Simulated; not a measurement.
# S8TlMo6, PBE: a self-consistent calculation at fixed positions

Program: an electronic-structure code (development build), plane waves with its own PAW datasets. The cell is a known structure type with other elements put in, then strained and with its atoms displaced. It was generated, and needn't be a real material.

## Input

Lengths are in Å, energies in eV and positions fractional. Keys for the starting density, mixing and convergence are left out.

```yaml
crystal:
  lattice:
    - [4.564096, 2.590809, 3.67005]
    - [-4.653005, 2.570409, 3.79146]
    - [-0.062121, -5.259184, 3.79895]
  atoms:
    - { symbol: S, position: [0.258889, 0.222732, 0.221675] }
    - { symbol: S, position: [0.703395, 0.769996, 0.774326] }
    - { symbol: S, position: [0.363965, 0.16014, 0.759305] }
    - { symbol: S, position: [0.707959, 0.38636, 0.133905] }
    - { symbol: S, position: [0.164471, 0.7472, 0.404642] }
    - { symbol: S, position: [0.603187, 0.855705, 0.270367] }
    - { symbol: S, position: [0.276865, 0.62208, 0.850971] }
    - { symbol: S, position: [0.89116, 0.274515, 0.631171] }
    - { symbol: Tl, position: [0.012014, 0.997675, 0.997692] }
    - { symbol: Mo, position: [0.253727, 0.431882, 0.525898] }
    - { symbol: Mo, position: [0.529973, 0.190737, 0.418392] }
    - { symbol: Mo, position: [0.40024, 0.586611, 0.232848] }
    - { symbol: Mo, position: [0.766201, 0.577305, 0.462455] }
    - { symbol: Mo, position: [0.433977, 0.780393, 0.581477] }
    - { symbol: Mo, position: [0.574589, 0.459819, 0.786007] }
kpoints:
  mp_grid: { grid: [3, 3, 3], shift: [0.5, 0.0, 0.0] }
magnetization:
  spin_polarized: false
scf:
  occupations: { method: fermi_dirac }
  lower_state_search: "off"
hamiltonian:
  pseudopotentials: { kind: paw }
  xc: pbe
basis:
  ecutwfc: 420
```

## Result

- Free energy: -48400.5761 eV per cell, -3226.7051 eV per atom (its zero depends on the PAW datasets)
- Energy extrapolated to zero smearing: -48400.4745 eV per cell
- Valence electrons: 145
- k-points at the start of the run: 14
- Spin: not polarised

Electrons near each atom are the smooth valence density's integral over a sphere (radii in Å: S 1.32, Tl 1.40, Mo 1.40). The spheres may overlap, only waves up to 11 Å⁻¹ are summed, and the values aren't ionic charges.

| Atom | Electrons |
|---|---|
| S 1 | 5.69 |
| S 2 | 5.92 |
| S 3 | 5.56 |
| S 4 | 5.52 |
| S 5 | 6.13 |
| S 6 | 5.84 |
| S 7 | 5.80 |
| S 8 | 5.43 |
| Tl 9 | 11.25 |
| Mo 10 | 13.49 |
| Mo 11 | 13.06 |
| Mo 12 | 13.51 |
| Mo 13 | 12.96 |
| Mo 14 | 13.91 |
| Mo 15 | 13.41 |

Long-wave Fourier components of the smooth valence density, as its integral over the cell times exp(-iG·r), in electrons:

| h k l | d, Å | Re | Im |
|---|---|---|---|
| 0 1 0 | 6.526 | -27.2 | 4.70 |
| 0 0 1 | 6.486 | -29.8 | 0.32 |
| 1 0 0 | 6.403 | -36.3 | -7.31 |
| 0 1 1 | 4.665 | 16.2 | -4.54 |
| 1 -1 0 | 4.607 | 16.9 | 2.86 |
| 1 0 1 | 4.559 | 14.6 | 3.29 |
| 1 0 -1 | 4.554 | 22.0 | 2.22 |
| 0 1 -1 | 4.538 | 16.9 | -0.19 |
| 1 1 0 | 4.535 | 17.0 | -3.90 |
| 1 -1 -1 | 3.790 | 14.3 | -5.48 |
| 1 1 1 | 3.752 | 26.0 | 0.53 |
| 1 -1 1 | 3.723 | 15.6 | 1.11 |
| 1 1 -1 | 3.682 | 11.0 | -3.11 |
| 0 2 0 | 3.263 | 2.04 | -5.66 |

This state isn't known to be the ground state.
